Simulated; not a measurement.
# CdCrF6, RPBE with spin-orbit coupling: a self-consistent calculation at fixed positions

Program: an electronic-structure code (development build), plane waves with its own PAW datasets. The cell is strained, with displaced atoms. It was generated, and needn't be a real material.

## Input

Lengths are in Å, energies in eV and positions fractional. Keys for the starting density, mixing and convergence are left out.

```yaml
crystal:
  lattice:
    - [2.384635, 4.484693, 0.030771]
    - [-2.561658, 4.586897, -0.020148]
    - [0.105485, -3.018265, 4.671651]
  atoms:
    - { symbol: Cd, position: [0.475541, 0.471872, 0.480232] }
    - { symbol: Cr, position: [0.994353, 0.020055, 0.980787], spin: 3, spin_axis: [0.01896, -0.54257, 0.83979] }
    - { symbol: F, position: [0.194932, 0.646487, 0.76269] }
    - { symbol: F, position: [0.933784, 0.209747, 0.77777] }
    - { symbol: F, position: [0.630626, 0.938283, 0.79878] }
    - { symbol: F, position: [0.772894, 0.36337, 0.219085] }
    - { symbol: F, position: [0.088254, 0.739833, 0.238115] }
    - { symbol: F, position: [0.396797, 0.127966, 0.246582] }
kpoints:
  mp_grid: { grid: [5, 4, 4], shift: [0.0, 0.5, 0.0] }
magnetization:
  noncollinear: true
  spin_orbit: true
scf:
  occupations: { method: fermi_dirac, width: 0.0145 }
hamiltonian:
  pseudopotentials: { kind: paw_fr }
  xc: rpbe
basis:
  ecutwfc: 420
```

## Result

- Free energy: -16509.8965 eV per cell, -2063.7371 eV per atom (its zero depends on the PAW datasets)
- Energy extrapolated to zero smearing: -16509.8965 eV per cell
- Valence electrons: 76
- k-points at the start of the run: 80
- Spin: spinor wavefunctions
- Total spin moment of the cell: about (-1.7, 0.0, 1.1) μB

Electrons near each atom are the smooth valence density's integral over a sphere (radii in Å: Cd 1.40, Cr 1.40, F 0.96). The spheres may overlap, only waves up to 11 Å⁻¹ are summed, and the values aren't ionic charges. The spin moments are the program's own, under a smooth weight round each atom that overlaps its neighbours', so an atom can show some of a neighbour's spin and they needn't add up to the total.

| Atom | Electrons | Spin moment (x, y, z), μB |
|---|---|---|
| Cd 1 | 19.32 | 0.00, 0.00, 0.00 |
| Cr 2 | 15.34 | -1.49, 0.00, 0.93 |
| F 3 | 6.77 | -0.15, 0.00, 0.10 |
| F 4 | 6.78 | -0.19, 0.00, 0.12 |
| F 5 | 6.71 | -0.17, 0.00, 0.11 |
| F 6 | 6.74 | -0.13, 0.00, 0.08 |
| F 7 | 6.72 | 0.00, 0.00, 0.00 |
| F 8 | 6.86 | -0.06, 0.00, 0.04 |

Long-wave Fourier components of the smooth valence density, as its integral over the cell times exp(-iG·r), in electrons:

| h k l | d, Å | Re | Im |
|---|---|---|---|
| 0 0 1 | 4.675 | 0.19 | -1.12 |
| 1 1 -1 | 4.309 | -3.90 | -6.63 |
| 0 1 0 | 4.191 | -1.45 | -5.74 |
| 1 0 0 | 4.105 | -0.17 | -1.73 |
| 1 1 0 | 3.812 | 27.0 | 8.73 |
| 0 1 -1 | 3.764 | 30.0 | -5.43 |
| 1 0 -1 | 3.615 | 27.2 | -0.60 |
| 1 1 -2 | 2.769 | 19.9 | -3.26 |
| 1 0 1 | 2.735 | 19.2 | 8.69 |
| 0 1 1 | 2.723 | 17.9 | 6.03 |
| 1 2 -1 | 2.626 | 5.14 | 1.69 |
| 2 1 -1 | 2.533 | 6.74 | 3.80 |
| 1 -1 0 | 2.471 | 5.00 | 0.39 |
| 1 1 1 | 2.388 | -3.22 | -3.98 |

This state isn't known to be the ground state.
